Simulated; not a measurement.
# F2H2Ca, a composed functional: a self-consistent calculation at fixed positions

Program: an electronic-structure code (development build), plane waves with its own PAW datasets. The cell is a known structure type with other elements put in, at an estimated volume. It was generated, and needn't be a real material.

## Input

Lengths are in Å, energies in eV and positions fractional. Keys for the starting density, mixing and convergence are left out.

```yaml
crystal:
  lattice:
    - [3.669433, 0.0, 0.0]
    - [-1.834717, 3.177827, 0.0]
    - [0.0, 0.0, 5.021061]
  atoms:
    - { symbol: F, position: [0.3333, 0.6667, 0.7663] }
    - { symbol: F, position: [0.6667, 0.3333, 0.2337] }
    - { symbol: H, position: [0.3333, 0.6667, 0.5744] }
    - { symbol: H, position: [0.6667, 0.3333, 0.4256] }
    - { symbol: Ca, position: [0.0, 0.0, 0.0] }
kpoints:
  mp_grid: { grid: [6, 6, 4], shift: [0.0, 0.0, 0.0] }
magnetization:
  spin_polarized: false
scf:
  occupations: { method: fermi_dirac, width: 0.0195 }
  lower_state_search: "off"
hamiltonian:
  pseudopotentials: { kind: paw }
  xc: { exchange: b88, correlation: lyp }
basis:
  ecutwfc: 420
```

## Result

- Free energy: -3474.9587 eV per cell, -694.9917 eV per atom (its zero depends on the PAW datasets)
- Energy extrapolated to zero smearing: -3474.9559 eV per cell
- Valence electrons: 26
- k-points at the start of the run: 47
- Spin: not polarised

Electrons near each atom are the smooth valence density's integral over a sphere (radii in Å: F 0.96, H 0.66, Ca 1.40). The spheres may overlap, only waves up to 11 Å⁻¹ are summed, and the values aren't ionic charges.

| Atom | Electrons |
|---|---|
| F 1 | 6.86 |
| F 2 | 6.86 |
| H 3 | 1.04 |
| H 4 | 1.04 |
| Ca 5 | 8.51 |

Long-wave Fourier components of the smooth valence density, as its integral over the cell times exp(-iG·r), in electrons:

| h k l | d, Å | Re | Im |
|---|---|---|---|
| 0 0 1 | 5.021 | 7.48 | 0.00 |
| 0 1 0 | 3.178 | -0.25 | 0.00 |
| 1 0 0 | 3.178 | -0.25 | 0.00 |
| 1 -1 0 | 3.178 | -0.26 | 0.00 |
| 0 1 1 | 2.685 | -4.05 | 0.00 |
| 0 1 -1 | 2.685 | 14.1 | 0.00 |
| 1 0 1 | 2.685 | 14.1 | 0.00 |
| 1 0 -1 | 2.685 | -4.05 | 0.00 |
| 1 -1 1 | 2.685 | -4.05 | 0.00 |
| 1 -1 -1 | 2.685 | 14.1 | 0.00 |
| 0 0 2 | 2.510 | -4.27 | 0.00 |
| 0 1 2 | 1.970 | 6.23 | 0.00 |
| 0 1 -2 | 1.970 | 8.29 | 0.00 |
| 1 0 2 | 1.970 | 8.29 | 0.00 |

This state isn't known to be the ground state.
